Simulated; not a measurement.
# LaH2, r2SCAN with spin-orbit coupling: a self-consistent calculation at fixed positions

Program: an electronic-structure code (development build), plane waves with its own PAW datasets. The cell is a known structure type with other elements put in, then strained and with its atoms displaced. It was generated, and needn't be a real material.

## Input

Lengths are in Å, energies in eV and positions fractional. Keys for the starting density, mixing and convergence are left out.

```yaml
crystal:
  lattice:
    - [0.012707, 3.834886, -2.4e-05]
    - [3.82116, 0.012707, -0.002185]
    - [1.918759, 1.923816, -3.249183]
  atoms:
    - { symbol: La, position: [0.995415, 0.011282, 0.009096] }
    - { symbol: H, position: [0.403793, 0.391792, 0.200772] }
    - { symbol: H, position: [0.595505, 0.613269, 0.798857] }
kpoints:
  mp_grid: { grid: [5, 6, 6], shift: [0.5, 0.0, 0.0] }
magnetization:
  noncollinear: true
  spin_orbit: true
scf:
  occupations: { method: fermi_dirac }
hamiltonian:
  pseudopotentials: { kind: paw_fr }
  xc: r2scan
basis:
  ecutwfc: 500
```

## Result

- Free energy: -6283.0983 eV per cell, -2094.3661 eV per atom (its zero depends on the PAW datasets)
- Energy extrapolated to zero smearing: -6283.0674 eV per cell
- Valence electrons: 13
- k-points at the start of the run: 92
- Spin: spinor wavefunctions, with every site's spin moment under 0.01 μB

Electrons near each atom are the smooth valence density's integral over a sphere (radii in Å: La 1.40, H 0.66). The spheres may overlap, only waves up to 11 Å⁻¹ are summed, and the values aren't ionic charges.

| Atom | Electrons |
|---|---|
| La 1 | 8.15 |
| H 2 | 0.61 |
| H 3 | 0.61 |

Long-wave Fourier components of the smooth valence density, as its integral over the cell times exp(-iG·r), in electrons:

| h k l | d, Å | Re | Im |
|---|---|---|---|
| 1 0 1 | 3.302 | 3.43 | -0.14 |
| 1 0 0 | 3.302 | 3.36 | 0.13 |
| 0 1 1 | 3.295 | 3.31 | -0.58 |
| 0 1 0 | 3.292 | 3.48 | -0.32 |
| 0 0 1 | 3.248 | 4.77 | -0.25 |
| 1 1 1 | 2.716 | 4.57 | -0.33 |
| 1 -1 0 | 2.698 | 4.51 | 0.33 |
| 1 1 2 | 2.084 | 1.89 | -0.26 |
| 1 1 0 | 2.083 | 1.84 | -0.08 |
| 1 -1 -1 | 2.076 | 1.93 | 0.26 |
| 1 -1 1 | 2.075 | 1.76 | 0.07 |
| 2 0 1 | 1.917 | 2.05 | 0.00 |
| 0 2 1 | 1.911 | 1.99 | -0.27 |
| 1 0 2 | 1.886 | 1.43 | -0.09 |

A later search on this cell and these settings reached a state 11 meV per atom lower, so the state above isn't the ground state.
